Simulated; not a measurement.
# Co5Dy, PBE +U: a self-consistent calculation at fixed positions

Program: an electronic-structure code (development build), plane waves with its own PAW datasets. The cell matches entry 1540135 of the Crystallography Open Database, at 1.029 times its volume per atom.

## Input

Lengths are in Å, energies in eV and positions fractional. Keys for the starting density, mixing and convergence are left out.

```yaml
crystal:
  lattice:
    - [4.96363336, 0.0, 0.0]
    - [-2.48181668, 4.29863169, 0.0]
    - [0.0, 0.0, 4.02866092]
  atoms:
    - { symbol: Co, position: [0.5, 0.0, 0.5], spin: 2.1 }
    - { symbol: Co, position: [0.5, 0.5, 0.5], spin: -2.1 }
    - { symbol: Co, position: [0.0, 0.5, 0.5], spin: 2.1 }
    - { symbol: Dy, position: [0.0, 0.0, 0.0], spin: -3.5 }
    - { symbol: Co, position: [0.3333, 0.6667, 0.0], spin: 2.1 }
    - { symbol: Co, position: [0.6666, 0.3333, 0.0], spin: -2.1 }
  symmetry: { detect: false, time_reversal: true }
kpoints:
  mp_grid: { grid: [4, 4, 5], shift: [0.0, 0.0, 0.0] }
magnetization:
  spin_polarized: true
scf:
  occupations: { method: fermi_dirac, width: 0.0287 }
hamiltonian:
  pseudopotentials: { kind: paw }
  xc: pbe
  hubbard:
    projectors: all-electron-ortho-atomic
    sites:
      - { species: Co, l: d, u_eff: 2.67 }
      - { species: Dy, l: f, u_eff: 2.92 }
basis:
  ecutwfc: 420
```

## Result

- Free energy: -36227.5808 eV per cell, -6037.9301 eV per atom (its zero depends on the PAW datasets)
- Energy extrapolated to zero smearing: -36227.5767 eV per cell
- Valence electrons: 105
- k-points at the start of the run: 42
- Spin: collinear
- Total spin moment of the cell: about 2.5 μB

Electrons near each atom are the smooth valence density's integral over a sphere (radii in Å: Co 1.39, Dy 1.40). The spheres may overlap, only waves up to 11 Å⁻¹ are summed, and the values aren't ionic charges. The spin moments are the program's own, from other spheres that don't overlap.

| Atom | Electrons | Spin moment, μB |
|---|---|---|
| Co 1 | 16.89 | 1.77 |
| Co 2 | 16.89 | 1.79 |
| Co 3 | 16.89 | 1.76 |
| Dy 4 | 17.74 | -5.25 |
| Co 5 | 16.83 | 1.68 |
| Co 6 | 16.83 | 1.68 |

Long-wave Fourier components of the smooth valence density, as its integral over the cell times exp(-iG·r), in electrons:

| h k l | d, Å | Re | Im |
|---|---|---|---|
| 1 0 0 | 4.299 | -13.7 | 0.00 |
| 1 -1 0 | 4.299 | -13.7 | 0.00 |
| 0 1 0 | 4.299 | -13.7 | 0.00 |
| 0 0 1 | 4.029 | 0.80 | 0.00 |
| 1 0 1 | 2.939 | 12.3 | 0.00 |
| 1 0 -1 | 2.939 | 12.3 | 0.00 |
| 1 -1 1 | 2.939 | 12.3 | 0.00 |
| 1 -1 -1 | 2.939 | 12.3 | 0.00 |
| 0 1 1 | 2.939 | 12.3 | 0.00 |
| 0 1 -1 | 2.939 | 12.3 | 0.00 |
| 2 -1 0 | 2.482 | 22.0 | 0.01 |
| 1 1 0 | 2.482 | 21.8 | 0.01 |
| 1 -2 0 | 2.482 | 22.0 | 0.01 |
| 2 0 0 | 2.149 | 29.5 | -0.01 |

This state isn't known to be the ground state. An open f shell has many self-consistent states, and a run often ends in a higher one.
